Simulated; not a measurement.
# F6ZrK2, PBE: a self-consistent calculation at fixed positions

Program: an electronic-structure code (development build), plane waves with its own PAW datasets. The cell is a known structure type with other elements put in, at an estimated volume. It was generated, and needn't be a real material.

## Input

Lengths are in Å, energies in eV and positions fractional. Keys for the starting density, mixing and convergence are left out.

```yaml
crystal:
  lattice:
    - [5.806713, 0.0, 0.0]
    - [-2.903356, 5.028765, 0.0]
    - [0.0, 0.0, 4.730718]
  atoms:
    - { symbol: F, position: [0.156, 0.844, 0.244] }
    - { symbol: F, position: [0.156, 0.312, 0.244] }
    - { symbol: F, position: [0.688, 0.844, 0.244] }
    - { symbol: F, position: [0.844, 0.156, 0.756] }
    - { symbol: F, position: [0.312, 0.156, 0.756] }
    - { symbol: F, position: [0.844, 0.688, 0.756] }
    - { symbol: Zr, position: [0.0, 0.0, 0.0] }
    - { symbol: K, position: [0.3333, 0.6667, 0.7] }
    - { symbol: K, position: [0.6667, 0.3333, 0.3] }
kpoints:
  mp_grid: { grid: [4, 4, 4], shift: [0.0, 0.0, 0.5] }
magnetization:
  spin_polarized: false
scf:
  occupations: { method: fermi_dirac, width: 0.1309 }
  lower_state_search: "off"
hamiltonian:
  pseudopotentials: { kind: paw }
  xc: pbe
basis:
  ecutwfc: 420
```

## Result

- Free energy: -12122.9067 eV per cell, -1346.9896 eV per atom (its zero depends on the PAW datasets)
- Energy extrapolated to zero smearing: -12122.9067 eV per cell
- Valence electrons: 72
- k-points at the start of the run: 20
- Spin: not polarised

Electrons near each atom are the smooth valence density's integral over a sphere (radii in Å: F 0.96, Zr 1.40, K 1.40). The spheres may overlap, only waves up to 11 Å⁻¹ are summed, and the values aren't ionic charges.

| Atom | Electrons |
|---|---|
| F 1 | 6.76 |
| F 2 | 6.76 |
| F 3 | 6.76 |
| F 4 | 6.76 |
| F 5 | 6.76 |
| F 6 | 6.76 |
| Zr 7 | 11.10 |
| K 8 | 7.81 |
| K 9 | 7.81 |

Long-wave Fourier components of the smooth valence density, as the integral over the cell of the density times exp(-iG·r), in electrons:

| h k l | d, Å | Re | Im |
|---|---|---|---|
| 0 1 0 | 5.029 | 11.3 | 0.00 |
| 1 0 0 | 5.029 | 11.3 | 0.00 |
| 1 -1 0 | 5.029 | 11.3 | 0.00 |
| 0 0 1 | 4.731 | 5.65 | 0.00 |
| 0 1 1 | 3.446 | 8.13 | 0.00 |
| 0 1 -1 | 3.446 | 9.39 | 0.00 |
| 1 0 1 | 3.446 | 9.39 | 0.00 |
| 1 0 -1 | 3.446 | 8.13 | 0.00 |
| 1 -1 1 | 3.446 | 8.14 | 0.00 |
| 1 -1 -1 | 3.446 | 9.39 | 0.00 |
| 1 1 0 | 2.903 | 5.08 | 0.00 |
| 1 -2 0 | 2.903 | 5.08 | 0.00 |
| 2 -1 0 | 2.903 | 5.08 | 0.00 |
| 0 2 0 | 2.514 | -14.0 | 0.00 |

This state isn't known to be the ground state.
